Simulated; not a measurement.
# C4Zn2N4, r2SCAN0: a self-consistent calculation at fixed positions

Program: an electronic-structure code (development build), plane waves with its own PAW datasets. The cell matches entry 4124708 of the Crystallography Open Database, at 0.996 times its volume per atom.

## Input

Lengths are in Å, energies in eV and positions fractional. Keys for the starting density, mixing and convergence are left out.

```yaml
crystal:
  lattice:
    - [5.892338, 0.0, 0.0]
    - [0.0, 5.892338, 0.0]
    - [0.0, 0.0, 5.892338]
  atoms:
    - { symbol: C, position: [0.1882, 0.1882, 0.1882] }
    - { symbol: C, position: [0.1882, 0.8118, 0.8118] }
    - { symbol: C, position: [0.8118, 0.8118, 0.1882] }
    - { symbol: C, position: [0.8118, 0.1882, 0.8118] }
    - { symbol: Zn, position: [0.0, 0.0, 0.0] }
    - { symbol: Zn, position: [0.5, 0.5, 0.5] }
    - { symbol: "N", position: [0.3007, 0.3007, 0.3007] }
    - { symbol: "N", position: [0.3007, 0.6993, 0.6993] }
    - { symbol: "N", position: [0.6993, 0.6993, 0.3007] }
    - { symbol: "N", position: [0.6993, 0.3007, 0.6993] }
kpoints:
  mp_grid: { grid: [2, 2, 2], shift: [0, 0, 0] }
magnetization:
  spin_polarized: false
scf:
  occupations: { method: fermi_dirac }
hamiltonian:
  pseudopotentials: { kind: paw }
  xc: r2scan0
basis:
  ecutwfc: 500
```

## Result

The hybrid ran on the mesh above. Its free energy and density were then corrected to a 3×3×3 mesh, by adding the change that an r2SCAN run showed between the two meshes.

- Free energy: -9190.6898 eV per cell, -919.0690 eV per atom (its zero depends on the PAW datasets)
- Valence electrons: 60
- k-points at the start of the run: 4
- Spin: not polarised

Electrons near each atom are the smooth valence density's integral over a sphere (radii in Å: C 1.06, Zn 1.40, N 1.02). The spheres may overlap, only waves up to 11 Å⁻¹ are summed, and the values aren't ionic charges.

| Atom | Electrons |
|---|---|
| C 1 | 4.66 |
| C 2 | 4.66 |
| C 3 | 4.66 |
| C 4 | 4.66 |
| Zn 5 | 12.34 |
| Zn 6 | 11.46 |
| N 7 | 5.39 |
| N 8 | 5.39 |
| N 9 | 5.39 |
| N 10 | 5.39 |

Long-wave Fourier components of the smooth valence density, as its integral over the cell times exp(-iG·r), in electrons:

| h k l | d, Å | Re | Im |
|---|---|---|---|
| 0 0 1 | 5.892 | -0.38 | 0.00 |
| 0 1 0 | 5.892 | -0.38 | 0.00 |
| 1 0 0 | 5.892 | -0.38 | 0.00 |
| 0 1 1 | 4.167 | 22.6 | 0.00 |
| 0 1 -1 | 4.167 | 22.6 | 0.00 |
| 1 0 1 | 4.167 | 22.6 | 0.00 |
| 1 0 -1 | 4.167 | 22.6 | 0.00 |
| 1 1 0 | 4.167 | 22.6 | 0.00 |
| 1 -1 0 | 4.167 | 22.6 | 0.00 |
| 1 1 1 | 3.402 | 0.28 | 20.8 |
| 1 1 -1 | 3.402 | 0.28 | -20.8 |
| 1 -1 1 | 3.402 | 0.28 | -20.8 |
| 1 -1 -1 | 3.402 | 0.28 | 20.8 |
| 0 0 2 | 2.946 | -0.12 | 0.00 |

This state isn't known to be the ground state.
